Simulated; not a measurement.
# SiFO2, a composed functional: a self-consistent calculation at fixed positions

Program: an electronic-structure code (development build), plane waves with its own PAW datasets. The system is an isolated atom, molecule or cluster in a periodic box.

## Input

Lengths are in Å, energies in eV and positions fractional. Keys for the starting density, mixing and convergence are left out.

```yaml
crystal:
  lattice:
    - [14.636458, 0.0, 0.0]
    - [0.0, 14.636458, 0.0]
    - [0.0, 0.0, 14.636458]
  atoms:
    - { symbol: Si, position: [0.5, 0.5, 0.5] }
    - { symbol: F, position: [0.605523221, 0.5, 0.5] }
    - { symbol: O, position: [0.448805255, 0.5886719, 0.5] }
    - { symbol: O, position: [0.448805255, 0.4113281, 0.5] }
kpoints:
  mp_grid: { grid: [1, 1, 1], shift: [0.0, 0.0, 0.0] }
magnetization:
  spin_polarized: true
scf:
  occupations: { method: fermi_dirac }
hamiltonian:
  pseudopotentials: { kind: paw }
  xc: { exchange: { rpw86: 0.48, pbe: 0.52 }, correlation: pbe }
basis:
  ecutwfc: 420
```

## Result

- Free energy: -2591.4136 eV per cell, -647.8534 eV per atom (its zero depends on the PAW datasets)
- Energy extrapolated to zero smearing: -2591.4082 eV per cell
- Valence electrons: 23
- k-points at the start of the run: 1
- Spin: collinear
- Total spin moment of the cell: about -1.0 μB

Electrons near each atom are the smooth valence density's integral over a sphere (radii in Å: Si 1.40, F 0.96, O 0.95). The spheres may overlap, only waves up to 11 Å⁻¹ are summed, and the values aren't ionic charges. The spin moments are the program's own, from other spheres that don't overlap.

| Atom | Electrons | Spin moment, μB |
|---|---|---|
| Si 1 | 7.76 | 0.00 |
| F 2 | 6.79 | -0.02 |
| O 3 | 5.67 | -0.34 |
| O 4 | 5.67 | -0.34 |

Long-wave Fourier components of the smooth valence density, as its integral over the cell times exp(-iG·r), in electrons:

| h k l | d, Å | Re | Im |
|---|---|---|---|
| 0 0 1 | 14.636 | -22.6 | 0.00 |
| 0 1 0 | 14.636 | -20.7 | 0.00 |
| 1 0 0 | 14.636 | -20.4 | 0.37 |
| 0 1 1 | 10.350 | 20.3 | 0.00 |
| 0 1 -1 | 10.350 | 20.3 | 0.00 |
| 1 0 1 | 10.350 | 20.0 | -0.39 |
| 1 0 -1 | 10.350 | 20.0 | -0.39 |
| 1 1 0 | 10.350 | 18.2 | -0.98 |
| 1 -1 0 | 10.350 | 18.2 | -0.98 |
| 1 1 1 | 8.450 | -17.9 | 0.98 |
| 1 1 -1 | 8.450 | -17.9 | 0.98 |
| 1 -1 1 | 8.450 | -17.9 | 0.98 |
| 1 -1 -1 | 8.450 | -17.9 | 0.98 |
| 0 0 2 | 7.318 | 21.3 | 0.00 |

This state isn't known to be the ground state.
